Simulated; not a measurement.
# OsYBa2O6, PBE +U: a self-consistent calculation at fixed positions

Program: an electronic-structure code (development build), plane waves with its own PAW datasets. The cell is a known structure type with other elements put in, at an estimated volume. It was generated, and needn't be a real material.

## Input

Lengths are in Å, energies in eV and positions fractional. Keys for the starting density, mixing and convergence are left out.

```yaml
crystal:
  lattice:
    - [0.0, 4.17713651, 4.17713651]
    - [4.17713651, 0.0, 4.17713651]
    - [4.17713651, 4.17713651, 0.0]
  atoms:
    - { symbol: Os, position: [0.0, 0.0, 0.0], spin: 3.0 }
    - { symbol: "Y", position: [0.5, 0.5, 0.5] }
    - { symbol: Ba, position: [0.25, 0.25, 0.25] }
    - { symbol: Ba, position: [0.75, 0.75, 0.75] }
    - { symbol: O, position: [0.76692927, 0.23307073, 0.23307073] }
    - { symbol: O, position: [0.23307073, 0.76692927, 0.76692927] }
    - { symbol: O, position: [0.23307073, 0.76692927, 0.23307073] }
    - { symbol: O, position: [0.76692927, 0.23307073, 0.76692927] }
    - { symbol: O, position: [0.23307073, 0.23307073, 0.76692927] }
    - { symbol: O, position: [0.76692927, 0.76692927, 0.23307073] }
kpoints:
  mp_grid: { grid: [4, 4, 4], shift: [0.0, 0.0, 0.0] }
magnetization:
  spin_polarized: true
scf:
  occupations: { method: fermi_dirac }
hamiltonian:
  pseudopotentials: { kind: paw }
  xc: pbe
  hubbard:
    projectors: all-electron-ortho-atomic
    sites: [{ species: Os, l: d, u_eff: 2.06 }]
basis:
  ecutwfc: 420
```

## Result

- Free energy: -30545.0408 eV per cell, -3054.5041 eV per atom (its zero depends on the PAW datasets)
- Energy extrapolated to zero smearing: -30545.0362 eV per cell
- Valence electrons: 83
- k-points at the start of the run: 8
- Spin: collinear
- Total spin moment of the cell: about 3.0 μB

Electrons near each atom are the smooth valence density's integral over a sphere (radii in Å: Os 1.40, Y 1.40, Ba 1.40, O 0.95). The spheres may overlap, only waves up to 11 Å⁻¹ are summed, and the values aren't ionic charges. The spin moments are the program's own, from other spheres that don't overlap.

| Atom | Electrons | Spin moment, μB |
|---|---|---|
| Os 1 | 15.62 | 1.32 |
| Y 2 | 9.18 | 0.01 |
| Ba 3 | 7.38 | 0.01 |
| Ba 4 | 7.38 | 0.01 |
| O 5 | 5.73 | 0.10 |
| O 6 | 5.73 | 0.10 |
| O 7 | 5.73 | 0.10 |
| O 8 | 5.73 | 0.10 |
| O 9 | 5.73 | 0.10 |
| O 10 | 5.73 | 0.10 |

Eigenvalues of the Hubbard occupation matrices (spin up; spin down):

- Os 1 5d: 0.46 0.46 0.98 0.98 0.98; 0.35 0.35 0.35 0.42 0.42

Long-wave Fourier components of the smooth valence density, as its integral over the cell times exp(-iG·r), in electrons:

| h k l | d, Å | Re | Im |
|---|---|---|---|
| 0 0 1 | 4.823 | 7.95 | 0.00 |
| 0 1 0 | 4.823 | 7.95 | 0.00 |
| 1 0 0 | 4.823 | 7.95 | 0.00 |
| 1 1 1 | 4.823 | 7.95 | 0.00 |
| 0 1 1 | 4.177 | 18.4 | 0.00 |
| 1 0 1 | 4.177 | 18.4 | 0.00 |
| 1 1 0 | 4.177 | 18.4 | 0.00 |
| 0 1 -1 | 2.954 | 11.9 | 0.00 |
| 1 0 -1 | 2.954 | 11.9 | 0.00 |
| 1 1 2 | 2.954 | 11.9 | 0.00 |
| 1 2 1 | 2.954 | 11.9 | 0.00 |
| 1 -1 0 | 2.954 | 11.9 | 0.00 |
| 2 1 1 | 2.954 | 11.9 | 0.00 |
| 0 1 2 | 2.519 | 2.22 | 0.00 |

This state isn't known to be the ground state.
